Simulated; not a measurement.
# Mg2Cd2F8, r2SCAN: a self-consistent calculation at fixed positions

Program: an electronic-structure code (development build), plane waves with its own PAW datasets. The cell is a known structure type with other elements put in, at an estimated volume. It was generated, and needn't be a real material.

## Input

Lengths are in Å, energies in eV and positions fractional. Keys for the starting density, mixing and convergence are left out.

```yaml
crystal:
  lattice:
    - [4.067116, 0.0, 0.0]
    - [2.033558, -7.049335, 0.0]
    - [0.0, 0.0, -5.664685]
  atoms:
    - { symbol: Mg, position: [0.85239, 0.29522, 0.5391] }
    - { symbol: Mg, position: [0.14761, 0.70478, 0.0391] }
    - { symbol: Cd, position: [0.41293, 0.17414, 0.0] }
    - { symbol: Cd, position: [0.58707, 0.82586, 0.5] }
    - { symbol: F, position: [0.3015, 0.397, 0.7991] }
    - { symbol: F, position: [0.6985, 0.603, 0.2991] }
    - { symbol: F, position: [0.3331, 0.3338, 0.2699] }
    - { symbol: F, position: [0.6669, 0.6662, 0.7699] }
    - { symbol: F, position: [0.4712, 0.0576, 0.6745] }
    - { symbol: F, position: [0.5288, 0.9424, 0.1745] }
    - { symbol: F, position: [0.9228, 0.1544, 0.9868] }
    - { symbol: F, position: [0.0772, 0.8456, 0.4868] }
kpoints:
  mp_grid: { grid: [5, 3, 3], shift: [0.0, 0.5, 0.0] }
magnetization:
  spin_polarized: false
scf:
  occupations: { method: fermi_dirac, width: 0.1026 }
  lower_state_search: "off"
hamiltonian:
  pseudopotentials: { kind: paw }
  xc: r2scan
basis:
  ecutwfc: 500
```

## Result

- Free energy: -26869.4788 eV per cell, -2239.1232 eV per atom (its zero depends on the PAW datasets)
- Energy extrapolated to zero smearing: -26869.4785 eV per cell
- Valence electrons: 116
- k-points at the start of the run: 16
- Spin: not polarised

Electrons near each atom are the smooth valence density's integral over a sphere (radii in Å: Mg 1.40, Cd 1.40, F 0.96). The spheres may overlap, only waves up to 11 Å⁻¹ are summed, and the values aren't ionic charges.

| Atom | Electrons |
|---|---|
| Mg 1 | 8.26 |
| Mg 2 | 8.26 |
| Cd 3 | 19.88 |
| Cd 4 | 19.88 |
| F 5 | 6.77 |
| F 6 | 6.77 |
| F 7 | 6.78 |
| F 8 | 6.78 |
| F 9 | 6.85 |
| F 10 | 6.85 |
| F 11 | 6.80 |
| F 12 | 6.80 |

Long-wave Fourier components of the smooth valence density, as its integral over the cell times exp(-iG·r), in electrons:

| h k l | d, Å | Re | Im |
|---|---|---|---|
| 0 1 0 | 7.049 | 14.4 | 0.00 |
| 0 1 1 | 4.416 | 4.97 | -23.7 |
| 0 1 -1 | 4.416 | -4.97 | -23.7 |
| 1 0 0 | 3.908 | -28.8 | 0.00 |
| 1 1 0 | 3.908 | -28.8 | 0.00 |
| 0 2 0 | 3.525 | -27.4 | 0.00 |
| 1 0 1 | 3.217 | -0.86 | -21.4 |
| 1 0 -1 | 3.217 | 0.86 | -21.4 |
| 1 1 1 | 3.217 | 0.86 | 21.4 |
| 1 1 -1 | 3.217 | -0.86 | 21.4 |
| 1 2 0 | 3.075 | 1.03 | 0.00 |
| 1 -1 0 | 3.075 | 1.03 | 0.00 |
| 0 2 1 | 2.993 | 5.05 | -34.3 |
| 0 2 -1 | 2.993 | -5.05 | -34.3 |

This state isn't known to be the ground state.
